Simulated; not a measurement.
# F24Co4Sn4, PBE: a self-consistent calculation at fixed positions

Program: an electronic-structure code (development build), plane waves with its own PAW datasets. The cell is strained, with displaced atoms. It was generated, and needn't be a real material.

## Input

Lengths are in Å, energies in eV and positions fractional. Keys for the starting density, mixing and convergence are left out.

```yaml
crystal:
  lattice:
    - [7.821756, 4.411046, -0.216586]
    - [-0.040704, 5.729004, 4.485683]
    - [4.992643, -2.779316, 4.329652]
  atoms:
    - { symbol: F, position: [0.086691, 0.069225, 0.175624] }
    - { symbol: F, position: [0.083511, 0.574084, 0.676972] }
    - { symbol: F, position: [0.586252, 0.317889, 0.92839] }
    - { symbol: F, position: [0.583926, 0.825852, 0.427133] }
    - { symbol: F, position: [0.389413, 0.028756, 0.218952] }
    - { symbol: F, position: [0.386169, 0.525492, 0.720269] }
    - { symbol: F, position: [0.886533, 0.274193, 0.969812] }
    - { symbol: F, position: [0.884214, 0.779717, 0.478726] }
    - { symbol: F, position: [0.277927, 0.273822, 0.975124] }
    - { symbol: F, position: [0.274308, 0.773484, 0.481215] }
    - { symbol: F, position: [0.781875, 0.020831, 0.223991] }
    - { symbol: F, position: [0.781326, 0.521318, 0.723508] }
    - { symbol: F, position: [0.415832, 0.178375, 0.567446] }
    - { symbol: F, position: [0.415922, 0.674574, 0.070851] }
    - { symbol: F, position: [0.918603, 0.426798, 0.323029] }
    - { symbol: F, position: [0.918462, 0.924874, 0.823487] }
    - { symbol: F, position: [0.115112, 0.227689, 0.528081] }
    - { symbol: F, position: [0.113894, 0.724748, 0.029271] }
    - { symbol: F, position: [0.614839, 0.473548, 0.277246] }
    - { symbol: F, position: [0.6134, 0.975176, 0.778797] }
    - { symbol: F, position: [0.22181, 0.477608, 0.277892] }
    - { symbol: F, position: [0.221778, 0.976863, 0.770914] }
    - { symbol: F, position: [0.718177, 0.231163, 0.528392] }
    - { symbol: F, position: [0.714955, 0.731401, 0.023986] }
    - { symbol: Co, position: [0.997807, 0.001399, 0.503431] }
    - { symbol: Co, position: [0.999727, 0.503809, 0.997397] }
    - { symbol: Co, position: [0.500111, 0.248748, 0.249117] }
    - { symbol: Co, position: [0.502665, 0.743331, 0.751551] }
    - { symbol: Sn, position: [0.000292, 0.000462, 0.001013] }
    - { symbol: Sn, position: [0.997892, 0.502743, 0.506121] }
    - { symbol: Sn, position: [0.501124, 0.253692, 0.750915] }
    - { symbol: Sn, position: [0.499941, 0.752817, 0.24918] }
kpoints:
  mp_grid: { grid: [3, 3, 3], shift: [0.0, 0.0, 0.5] }
magnetization:
  spin_polarized: false
scf:
  occupations: { method: fermi_dirac }
  lower_state_search: "off"
hamiltonian:
  pseudopotentials: { kind: paw }
  xc: pbe
basis:
  ecutwfc: 420
```

## Result

- Free energy: -63989.8590 eV per cell, -1999.6831 eV per atom (its zero depends on the PAW datasets)
- Energy extrapolated to zero smearing: -63989.2791 eV per cell
- Valence electrons: 292
- k-points at the start of the run: 14
- Spin: not polarised

Electrons near each atom are the smooth valence density's integral over a sphere (radii in Å: F 0.96, Co 1.39, Sn 1.40). The spheres may overlap, only waves up to 11 Å⁻¹ are summed, and the values aren't ionic charges.

| Atom | Electrons |
|---|---|
| F 1 | 6.74 |
| F 2 | 6.76 |
| F 3 | 6.75 |
| F 4 | 6.73 |
| F 5 | 6.72 |
| F 6 | 6.73 |
| F 7 | 6.72 |
| F 8 | 6.72 |
| F 9 | 6.70 |
| F 10 | 6.69 |
| F 11 | 6.72 |
| F 12 | 6.74 |
| F 13 | 6.71 |
| F 14 | 6.73 |
| F 15 | 6.73 |
| F 16 | 6.74 |
| F 17 | 6.72 |
| F 18 | 6.72 |
| F 19 | 6.71 |
| F 20 | 6.71 |
| F 21 | 6.70 |
| F 22 | 6.71 |
| F 23 | 6.73 |
| F 24 | 6.73 |
| Co 25 | 15.66 |
| Co 26 | 15.65 |
| Co 27 | 15.69 |
| Co 28 | 15.66 |
| Sn 29 | 13.41 |
| Sn 30 | 13.44 |
| Sn 31 | 13.34 |
| Sn 32 | 13.26 |

Long-wave Fourier components of the smooth valence density, as the integral over the cell of the density times exp(-iG·r), in electrons:

| h k l | d, Å | Re | Im |
|---|---|---|---|
| 1 0 0 | 7.631 | -0.01 | 0.49 |
| 0 1 0 | 6.736 | -0.27 | 0.21 |
| 0 0 1 | 6.534 | 0.13 | 1.59 |
| 1 0 1 | 6.421 | -1.14 | 1.38 |
| 1 1 0 | 6.366 | 0.32 | 1.28 |
| 1 1 1 | 5.253 | 0.62 | 0.78 |
| 0 1 -1 | 4.940 | 1.09 | 1.99 |
| 0 1 1 | 4.474 | -14.6 | -1.15 |
| 1 -1 0 | 4.313 | 0.49 | -0.47 |
| 1 -1 1 | 4.213 | 8.56 | 0.66 |
| 2 1 1 | 4.193 | 6.98 | -1.53 |
| 1 0 -1 | 4.191 | -0.14 | -1.26 |
| 2 0 1 | 4.102 | 1.03 | -0.46 |
| 1 1 -1 | 4.084 | 6.61 | -1.13 |

This state isn't known to be the ground state. Spin polarisation was switched off, and a magnetic state may lie much lower.
